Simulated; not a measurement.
# Sn2SSeNi3, PBE: a self-consistent calculation at fixed positions

Program: an electronic-structure code (development build), plane waves with its own PAW datasets. The cell is a crystal's, with a point defect. It was generated, and needn't be a real material.

## Input

Lengths are in Å, energies in eV and positions fractional. Keys for the starting density, mixing and convergence are left out.

```yaml
crystal:
  lattice:
    - [2.700089, 1.554528, 4.325293]
    - [-2.676765, 1.5468, 4.313578]
    - [0.004969, -3.121186, 4.326556]
  atoms:
    - { symbol: Sn, position: [0.47094, 0.53306, 0.487777] }
    - { symbol: S, position: [0.269214, 0.163094, 0.20745] }
    - { symbol: Se, position: [0.740633, 0.754143, 0.824716] }
    - { symbol: Ni, position: [0.559892, 0.454315, 0.978299] }
    - { symbol: Ni, position: [0.028682, 0.513765, 0.470443] }
    - { symbol: Ni, position: [0.558041, 0.982239, 0.489263] }
    - { symbol: Sn, position: [0.000287, 0.018199, 0.012222] }
kpoints:
  mp_grid: { grid: [4, 4, 4], shift: [0.5, 0.5, 0.5] }
magnetization:
  spin_polarized: false
scf:
  occupations: { method: fermi_dirac }
  lower_state_search: "off"
hamiltonian:
  pseudopotentials: { kind: paw }
  xc: pbe
basis:
  ecutwfc: 420
```

## Result

- Free energy: -35938.1532 eV per cell, -5134.0219 eV per atom (its zero depends on the PAW datasets)
- Energy extrapolated to zero smearing: -35938.1015 eV per cell
- Valence electrons: 104
- k-points at the start of the run: 32
- Spin: not polarised

Electrons near each atom are the smooth valence density's integral over a sphere (radii in Å: Sn 1.40, S 1.32, Se 1.40, Ni 1.38). The spheres may overlap, only waves up to 11 Å⁻¹ are summed, and the values aren't ionic charges.

| Atom | Electrons |
|---|---|
| Sn 1 | 12.31 |
| S 2 | 5.56 |
| Se 3 | 16.23 |
| Ni 4 | 18.78 |
| Ni 5 | 17.99 |
| Ni 6 | 18.44 |
| Sn 7 | 12.39 |

Long-wave Fourier components of the smooth valence density, as its integral over the cell times exp(-iG·r), in electrons:

| h k l | d, Å | Re | Im |
|---|---|---|---|
| 0 0 1 | 4.399 | -8.51 | 4.35 |
| 1 0 0 | 4.394 | -14.8 | 15.7 |
| 0 1 0 | 4.373 | -12.4 | 9.24 |
| 1 1 1 | 4.322 | 38.2 | -14.7 |
| 1 0 1 | 3.790 | -11.1 | 5.19 |
| 1 1 0 | 3.785 | -10.3 | 3.18 |
| 0 1 1 | 3.783 | -7.72 | -7.15 |
| 1 0 -1 | 2.698 | 13.8 | 11.2 |
| 0 1 -1 | 2.692 | 12.3 | -3.40 |
| 1 -1 0 | 2.688 | 11.6 | 2.35 |
| 1 1 2 | 2.667 | 8.74 | -4.64 |
| 2 1 1 | 2.665 | 14.6 | 5.37 |
| 1 2 1 | 2.653 | 11.7 | -8.72 |
| 1 1 -1 | 2.298 | 28.8 | -4.59 |

This state isn't known to be the ground state.
